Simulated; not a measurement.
# Pd5Sr, a composed functional: a self-consistent calculation at fixed positions

Program: an electronic-structure code (development build), plane waves with its own PAW datasets. The cell is a known structure type with other elements put in, then strained and with its atoms displaced. It was generated, and needn't be a real material.

## Input

Lengths are in Å, energies in eV and positions fractional. Keys for the starting density, mixing and convergence are left out.

```yaml
crystal:
  lattice:
    - [5.401448, 0.021855, -0.000816]
    - [-2.681797, 4.685998, -0.007218]
    - [-0.000659, -0.00712, 4.361206]
  atoms:
    - { symbol: Pd, position: [0.501459, 0.055128, 0.462481] }
    - { symbol: Pd, position: [0.531567, 0.559927, 0.52917] }
    - { symbol: Pd, position: [0.063276, 0.520938, 0.442559] }
    - { symbol: Pd, position: [0.336576, 0.654641, 0.96234] }
    - { symbol: Pd, position: [0.634645, 0.316665, 0.023225] }
    - { symbol: Sr, position: [0.01878, 0.020294, 0.054922] }
kpoints:
  mp_grid: { grid: [4, 4, 4], shift: [0.0, 0.5, 0.0] }
magnetization:
  spin_polarized: false
scf:
  occupations: { method: gaussian, width: 0.0111 }
  lower_state_search: "off"
hamiltonian:
  pseudopotentials: { kind: paw }
  xc:
    exchange: { pbe: { weight: 1.0, kappa: 1.222, mu: 0.1985 } }
    correlation: pbesol
basis:
  ecutwfc: 420
```

## Result

- Free energy: -38393.1787 eV per cell, -6398.8631 eV per atom (its zero depends on the PAW datasets)
- Energy extrapolated to zero smearing: -38393.1783 eV per cell
- Valence electrons: 100
- k-points at the start of the run: 32
- Spin: not polarised

Electrons near each atom are the smooth valence density's integral over a sphere (radii in Å: Pd 1.40, Sr 1.40). The spheres may overlap, only waves up to 11 Å⁻¹ are summed, and the values aren't ionic charges.

| Atom | Electrons |
|---|---|
| Pd 1 | 17.50 |
| Pd 2 | 17.52 |
| Pd 3 | 17.46 |
| Pd 4 | 17.53 |
| Pd 5 | 17.49 |
| Sr 6 | 8.11 |

Long-wave Fourier components of the smooth valence density, as its integral over the cell times exp(-iG·r), in electrons:

| h k l | d, Å | Re | Im |
|---|---|---|---|
| 1 0 0 | 4.699 | -26.6 | -5.12 |
| 0 1 0 | 4.697 | -22.3 | 0.18 |
| 1 -1 0 | 4.666 | -19.2 | 1.68 |
| 0 0 1 | 4.361 | -7.22 | -6.84 |
| 0 1 -1 | 3.201 | 9.78 | -0.67 |
| 1 0 -1 | 3.200 | 2.09 | 5.58 |
| 1 0 1 | 3.194 | 5.07 | -5.00 |
| 0 1 1 | 3.191 | -1.10 | -6.76 |
| 1 -1 1 | 3.188 | 0.74 | 5.53 |
| 1 -1 -1 | 3.184 | 9.54 | -8.23 |
| 1 1 0 | 2.719 | 14.4 | 6.23 |
| 2 -1 0 | 2.701 | 15.6 | 11.6 |
| 1 -2 0 | 2.700 | 18.2 | -15.1 |
| 2 0 0 | 2.349 | 21.8 | -12.0 |

This state isn't known to be the ground state.
